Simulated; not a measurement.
# Au2Te6Cs2, PBE: a self-consistent calculation at fixed positions

Program: an electronic-structure code (development build), plane waves with its own PAW datasets. The cell is a known structure type with other elements put in, then strained and with its atoms displaced. It was generated, and needn't be a real material.

## Input

Lengths are in Å, energies in eV and positions fractional. Keys for the starting density, mixing and convergence are left out.

```yaml
crystal:
  lattice:
    - [-0.099612, 7.675711, 0.079901]
    - [7.66306, -0.099612, 0.041922]
    - [3.751176, 3.729828, -5.516787]
  atoms:
    - { symbol: Au, position: [0.990664, 0.994968, 0.006657] }
    - { symbol: Au, position: [0.506806, 0.501519, 0.991282] }
    - { symbol: Te, position: [0.228064, 0.227229, 0.9953] }
    - { symbol: Te, position: [0.221825, 0.774578, 0.00314] }
    - { symbol: Te, position: [0.790678, 0.785709, 0.993232] }
    - { symbol: Te, position: [0.77986, 0.223411, 0.005156] }
    - { symbol: Te, position: [0.710424, 0.708118, 0.572695] }
    - { symbol: Te, position: [0.290604, 0.290344, 0.418656] }
    - { symbol: Cs, position: [0.751518, 0.261715, 0.493958] }
    - { symbol: Cs, position: [0.253897, 0.746992, 0.499213] }
kpoints:
  mp_grid: { grid: [3, 3, 3], shift: [0.5, 0.0, 0.0] }
magnetization:
  spin_polarized: false
scf:
  occupations: { method: fermi_dirac }
  lower_state_search: "off"
hamiltonian:
  pseudopotentials: { kind: paw }
  xc: pbe
basis:
  ecutwfc: 420
```

## Result

- Free energy: -79517.6366 eV per cell, -7951.7637 eV per atom (its zero depends on the PAW datasets)
- Energy extrapolated to zero smearing: -79517.4503 eV per cell
- Valence electrons: 152
- k-points at the start of the run: 14
- Spin: not polarised

Electrons near each atom are the smooth valence density's integral over a sphere (radii in Å: Au 1.40, Te 1.40, Cs 1.40). The spheres may overlap, only waves up to 11 Å⁻¹ are summed, and the values aren't ionic charges.

| Atom | Electrons |
|---|---|
| Au 1 | 18.57 |
| Au 2 | 18.23 |
| Te 3 | 14.13 |
| Te 4 | 14.12 |
| Te 5 | 14.31 |
| Te 6 | 14.17 |
| Te 7 | 14.26 |
| Te 8 | 14.20 |
| Cs 9 | 6.70 |
| Cs 10 | 6.70 |

Long-wave Fourier components of the smooth valence density, as its integral over the cell times exp(-iG·r), in electrons:

| h k l | d, Å | Re | Im |
|---|---|---|---|
| 1 0 0 | 6.384 | 3.39 | 1.39 |
| 0 1 0 | 6.348 | 1.74 | 0.49 |
| 0 1 1 | 6.281 | 3.32 | -1.24 |
| 1 0 1 | 6.260 | 4.34 | -0.35 |
| 0 0 1 | 5.577 | 49.6 | -0.43 |
| 1 -1 0 | 5.493 | 48.2 | -0.64 |
| 1 1 1 | 5.352 | 48.2 | 2.76 |
| 1 -1 -1 | 3.927 | 18.1 | -1.21 |
| 1 1 0 | 3.906 | 18.9 | 2.21 |
| 1 -1 1 | 3.900 | 18.3 | 1.21 |
| 2 0 1 | 3.836 | 17.3 | 3.46 |
| 0 2 1 | 3.830 | 16.6 | 2.57 |
| 1 1 2 | 3.818 | 17.8 | -0.82 |
| 1 0 -1 | 3.374 | 21.4 | 1.80 |

This state isn't known to be the ground state.
